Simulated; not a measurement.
# Cu8Sb4, a composed functional: a self-consistent calculation at fixed positions

Program: an electronic-structure code (development build), plane waves with its own PAW datasets. The cell is a slab in vacuum. It was generated, and needn't be a real material.

## Input

Lengths are in Å, energies in eV and positions fractional. Keys for the starting density, mixing and convergence are left out.

```yaml
crystal:
  lattice:
    - [5.680722, 0.0, 0.0]
    - [-0.108773, -6.145966, 0.0]
    - [0.0, 0.0, 13.581375]
  atoms:
    - { symbol: Cu, position: [0.092019, 0.991795, 0.058765] }
    - { symbol: Cu, position: [0.628651, 0.97289, 0.239682] }
    - { symbol: Cu, position: [0.612031, 0.979973, 0.042134] }
    - { symbol: Cu, position: [0.091956, 0.965268, 0.254862] }
    - { symbol: Cu, position: [0.364795, 0.292039, 0.152523] }
    - { symbol: Cu, position: [0.876389, 0.227843, 0.353015] }
    - { symbol: Cu, position: [0.885816, 0.698655, 0.154236] }
    - { symbol: Cu, position: [0.299368, 0.70546, 0.324796] }
    - { symbol: Sb, position: [0.354415, 0.649747, 0.152689] }
    - { symbol: Sb, position: [0.811884, 0.680534, 0.360144] }
    - { symbol: Sb, position: [0.820461, 0.3306, 0.159337] }
    - { symbol: Sb, position: [0.316121, 0.293071, 0.348381] }
kpoints:
  mp_grid: { grid: [3, 3, 1], shift: [0.0, 0.0, 0.0] }
magnetization:
  spin_polarized: false
scf:
  occupations: { method: fermi_dirac, width: 0.0424 }
  lower_state_search: "off"
hamiltonian:
  pseudopotentials: { kind: paw }
  xc: { exchange: slater, correlation: pbe }
basis:
  ecutwfc: 420
```

## Result

- Free energy: -77293.4294 eV per cell, -6441.1191 eV per atom (its zero depends on the PAW datasets)
- Energy extrapolated to zero smearing: -77293.4049 eV per cell
- Valence electrons: 212
- k-points at the start of the run: 5
- Spin: not polarised

Electrons near each atom are the smooth valence density's integral over a sphere (radii in Å: Cu 1.40, Sb 1.40). The spheres may overlap, only waves up to 11 Å⁻¹ are summed, and the values aren't ionic charges.

| Atom | Electrons |
|---|---|
| Cu 1 | 18.24 |
| Cu 2 | 18.61 |
| Cu 3 | 18.13 |
| Cu 4 | 18.80 |
| Cu 5 | 18.78 |
| Cu 6 | 18.46 |
| Cu 7 | 18.82 |
| Cu 8 | 18.74 |
| Sb 9 | 13.32 |
| Sb 10 | 12.98 |
| Sb 11 | 13.20 |
| Sb 12 | 13.12 |

Long-wave Fourier components of the smooth valence density, as its integral over the cell times exp(-iG·r), in electrons:

| h k l | d, Å | Re | Im |
|---|---|---|---|
| 0 0 1 | 13.581 | 36.2 | -159 |
| 0 0 2 | 6.791 | -51.8 | -23.2 |
| 0 1 0 | 6.146 | 34.4 | 7.54 |
| 1 0 0 | 5.680 | 10.1 | 0.31 |
| 0 1 1 | 5.599 | 32.8 | -11.2 |
| 0 1 -1 | 5.599 | 19.6 | 21.6 |
| 1 0 1 | 5.240 | -8.92 | -6.81 |
| 1 0 -1 | 5.240 | -3.46 | 10.6 |
| 0 1 2 | 4.557 | 10.3 | -16.0 |
| 0 1 -2 | 4.557 | 1.80 | 3.12 |
| 0 0 3 | 4.527 | 15.8 | -18.9 |
| 1 0 2 | 4.357 | -1.31 | 13.7 |
| 1 0 -2 | 4.357 | -4.99 | -0.94 |
| 1 -1 0 | 4.209 | 6.46 | 4.42 |

This state isn't known to be the ground state.
